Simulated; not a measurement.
# Ir3GaB, LDA: a self-consistent calculation at fixed positions

Program: an electronic-structure code (development build), plane waves with its own PAW datasets. The cell is a known structure type with other elements put in, at an estimated volume. It was generated, and needn't be a real material.

## Input

Lengths are in Å, energies in eV and positions fractional. Keys for the starting density, mixing and convergence are left out.

```yaml
crystal:
  lattice:
    - [4.17149148, 0.0, 0.0]
    - [0.0, 4.17149148, 0.0]
    - [0.0, 0.0, 4.17149148]
  atoms:
    - { symbol: Ir, position: [0.0, 0.5, 0.5], spin: 1, spin_axis: [-0.83977, 0.4954, -0.22217] }
    - { symbol: Ir, position: [0.5, 0.0, 0.5], spin: 1, spin_axis: [-0.24021, 0.76789, -0.59384] }
    - { symbol: Ir, position: [0.5, 0.5, 0.0], spin: 1, spin_axis: [0.96239, 0.19867, 0.18529] }
    - { symbol: Ga, position: [0.0, 0.0, 0.0] }
    - { symbol: B, position: [0.5, 0.5, 0.5] }
kpoints:
  mp_grid: { grid: [4, 4, 4], shift: [0.0, 0.0, 0.0] }
magnetization:
  noncollinear: true
  spin_orbit: false
scf:
  occupations: { method: fermi_dirac }
hamiltonian:
  pseudopotentials: { kind: paw }
  xc: lda
basis:
  ecutwfc: 420
```

## Result

- Free energy: -38846.4413 eV per cell, -7769.2883 eV per atom (its zero depends on the PAW datasets)
- Energy extrapolated to zero smearing: -38846.4089 eV per cell
- Valence electrons: 67
- k-points at the start of the run: 27
- Spin: spinor wavefunctions, with every site's spin moment under 0.01 μB

Electrons near each atom are the smooth valence density's integral over a sphere (radii in Å: Ir 1.40, Ga 1.40, B 1.15). The spheres may overlap, only waves up to 11 Å⁻¹ are summed, and the values aren't ionic charges.

| Atom | Electrons |
|---|---|
| Ir 1 | 16.05 |
| Ir 2 | 16.05 |
| Ir 3 | 16.05 |
| Ga 4 | 11.82 |
| B 5 | 3.84 |

Long-wave Fourier components of the smooth valence density, as its integral over the cell times exp(-iG·r), in electrons:

| h k l | d, Å | Re | Im |
|---|---|---|---|
| 0 0 1 | 4.171 | -4.19 | 0.00 |
| 0 1 0 | 4.171 | -4.19 | 0.00 |
| 1 0 0 | 4.171 | -4.19 | 0.00 |
| 0 1 1 | 2.950 | 0.47 | 0.00 |
| 0 1 -1 | 2.950 | 0.47 | 0.00 |
| 1 0 1 | 2.950 | 0.47 | 0.00 |
| 1 0 -1 | 2.950 | 0.47 | 0.00 |
| 1 1 0 | 2.950 | 0.47 | 0.00 |
| 1 -1 0 | 2.950 | 0.47 | 0.00 |
| 1 1 1 | 2.408 | 29.9 | 0.00 |
| 1 1 -1 | 2.408 | 29.9 | 0.00 |
| 1 -1 1 | 2.408 | 29.9 | 0.00 |
| 1 -1 -1 | 2.408 | 29.9 | 0.00 |
| 0 0 2 | 2.086 | 26.1 | 0.00 |

This state isn't known to be the ground state.
